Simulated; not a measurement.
# Na2BF8, LDA: a self-consistent calculation at fixed positions

Program: an electronic-structure code (development build), plane waves with its own PAW datasets. The cell is a crystal's, with a point defect. It was generated, and needn't be a real material.

## Input

Lengths are in Å, energies in eV and positions fractional. Keys for the starting density, mixing and convergence are left out.

```yaml
crystal:
  lattice:
    - [3.424293, 3.15259, 0.017806]
    - [3.428187, -3.156842, -0.00323]
    - [-0.01448, -0.022815, -6.779585]
  atoms:
    - { symbol: Na, position: [0.650698, 0.347354, 0.747903] }
    - { symbol: Na, position: [0.344075, 0.658026, 0.248474] }
    - { symbol: B, position: [0.837546, 0.163705, 0.250231] }
    - { symbol: F, position: [0.289521, 0.702734, 0.913401] }
    - { symbol: F, position: [0.704718, 0.294511, 0.414594] }
    - { symbol: F, position: [0.703965, 0.290165, 0.086215] }
    - { symbol: F, position: [0.288282, 0.710639, 0.585481] }
    - { symbol: F, position: [0.19752, 0.134308, 0.75205] }
    - { symbol: F, position: [0.805587, 0.86163, 0.252677] }
    - { symbol: F, position: [0.134338, 0.20026, 0.249639] }
    - { symbol: F, position: [0.866445, 0.799257, 0.749203] }
kpoints:
  mp_grid: { grid: [4, 4, 3], shift: [0.5, 0.5, 0.0] }
magnetization:
  spin_polarized: false
scf:
  occupations: { method: fermi_dirac, width: 0.0185 }
  lower_state_search: "off"
hamiltonian:
  pseudopotentials: { kind: paw }
  xc: lda
basis:
  ecutwfc: 420
```

## Result

- Free energy: -9429.8852 eV per cell, -857.2623 eV per atom (its zero depends on the PAW datasets)
- Energy extrapolated to zero smearing: -9429.8639 eV per cell
- Valence electrons: 77
- k-points at the start of the run: 24
- Spin: not polarised

Electrons near each atom are the smooth valence density's integral over a sphere (radii in Å: Na 1.40, B 1.15, F 0.96). The spheres may overlap, only waves up to 11 Å⁻¹ are summed, and the values aren't ionic charges.

| Atom | Electrons |
|---|---|
| Na 1 | 8.27 |
| Na 2 | 8.28 |
| B 3 | 6.09 |
| F 4 | 6.38 |
| F 5 | 6.81 |
| F 6 | 6.83 |
| F 7 | 6.38 |
| F 8 | 6.36 |
| F 9 | 6.79 |
| F 10 | 6.80 |
| F 11 | 6.35 |

Long-wave Fourier components of the smooth valence density, as its integral over the cell times exp(-iG·r), in electrons:

| h k l | d, Å | Re | Im |
|---|---|---|---|
| 0 0 1 | 6.779 | -0.12 | -2.44 |
| 0 1 0 | 4.644 | -2.17 | -1.51 |
| 1 0 0 | 4.639 | -1.75 | 1.39 |
| 1 0 -1 | 3.842 | -3.68 | 0.59 |
| 0 1 1 | 3.835 | -3.60 | -1.16 |
| 0 1 -1 | 3.828 | 3.39 | 0.86 |
| 1 0 1 | 3.814 | 3.55 | -1.25 |
| 1 1 0 | 3.426 | 26.7 | 0.53 |
| 0 0 2 | 3.390 | -27.2 | -0.04 |
| 1 -1 0 | 3.155 | -4.01 | 0.27 |
| 1 1 -1 | 3.063 | 0.09 | 1.27 |
| 1 1 1 | 3.053 | -0.18 | -0.93 |
| 1 -1 -1 | 2.868 | -15.5 | -0.13 |
| 1 -1 1 | 2.853 | 15.6 | 0.94 |

This state isn't known to be the ground state.
